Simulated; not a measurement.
# Te6Nb3, r2SCAN: a self-consistent calculation at fixed positions

Program: an electronic-structure code (development build), plane waves with its own PAW datasets. The cell is a slab in vacuum. It was generated, and needn't be a real material.

## Input

Lengths are in Å, energies in eV and positions fractional. Keys for the starting density, mixing and convergence are left out.

```yaml
crystal:
  lattice:
    - [9.09068, 0.0, 0.0]
    - [-3.011939, -7.062187, 0.0]
    - [0.0, 0.0, 19.68529832]
  atoms:
    - { symbol: Te, position: [0.367141, 0.566836, 0.43179432] }
    - { symbol: Te, position: [0.576258, 0.329685, 0.50211159] }
    - { symbol: Te, position: [0.615903, 0.875583, 0.5632997] }
    - { symbol: Te, position: [0.278291, 0.935084, 0.56820568] }
    - { symbol: Te, position: [0.988772, 0.21591, 0.49586131] }
    - { symbol: Te, position: [0.967088, 0.6593, 0.44663454] }
    - { symbol: Nb, position: [0.266973, 0.230552, 0.49684292] }
    - { symbol: Nb, position: [0.668207, 0.690825, 0.44842947] }
    - { symbol: Nb, position: [0.95284, 0.90593, 0.55500307] }
kpoints:
  mp_grid: { grid: [2, 3, 1], shift: [0.5, 0.0, 0.0] }
magnetization:
  spin_polarized: false
scf:
  occupations: { method: fermi_dirac }
  lower_state_search: "off"
hamiltonian:
  pseudopotentials: { kind: paw }
  xc: r2scan
efield:
  axis: 3
  dipole_correction: true
basis:
  ecutwfc: 500
```

## Result

- Free energy: -55655.8651 eV per cell, -6183.9850 eV per atom (its zero depends on the PAW datasets)
- Energy extrapolated to zero smearing: -55655.7178 eV per cell
- Valence electrons: 135
- k-points at the start of the run: 3
- Spin: not polarised

Electrons near each atom are the smooth valence density's integral over a sphere (radii in Å: Te 1.40, Nb 1.40). The spheres may overlap, only waves up to 11 Å⁻¹ are summed, and the values aren't ionic charges.

| Atom | Electrons |
|---|---|
| Te 1 | 14.26 |
| Te 2 | 14.19 |
| Te 3 | 14.07 |
| Te 4 | 14.12 |
| Te 5 | 14.33 |
| Te 6 | 14.07 |
| Nb 7 | 11.38 |
| Nb 8 | 11.22 |
| Nb 9 | 11.17 |

Long-wave Fourier components of the smooth valence density, as its integral over the cell times exp(-iG·r), in electrons:

| h k l | d, Å | Re | Im |
|---|---|---|---|
| 0 0 1 | 19.685 | -126 | 0.73 |
| 0 0 2 | 9.843 | 103 | -0.98 |
| 1 0 0 | 8.362 | -3.36 | -2.91 |
| 1 0 1 | 7.696 | 2.88 | 1.13 |
| 1 0 -1 | 7.696 | 2.05 | 3.22 |
| 0 1 0 | 7.062 | 5.25 | 12.6 |
| 1 -1 0 | 6.890 | 25.5 | -1.81 |
| 0 1 1 | 6.647 | -3.58 | 12.2 |
| 0 1 -1 | 6.647 | -5.41 | -30.5 |
| 0 0 3 | 6.562 | -71.9 | 0.45 |
| 1 -1 1 | 6.503 | -21.9 | -1.71 |
| 1 -1 -1 | 6.503 | -27.3 | 6.06 |
| 1 0 2 | 6.373 | -0.96 | 1.68 |
| 1 0 -2 | 6.373 | 0.66 | -2.28 |

This state isn't known to be the ground state.
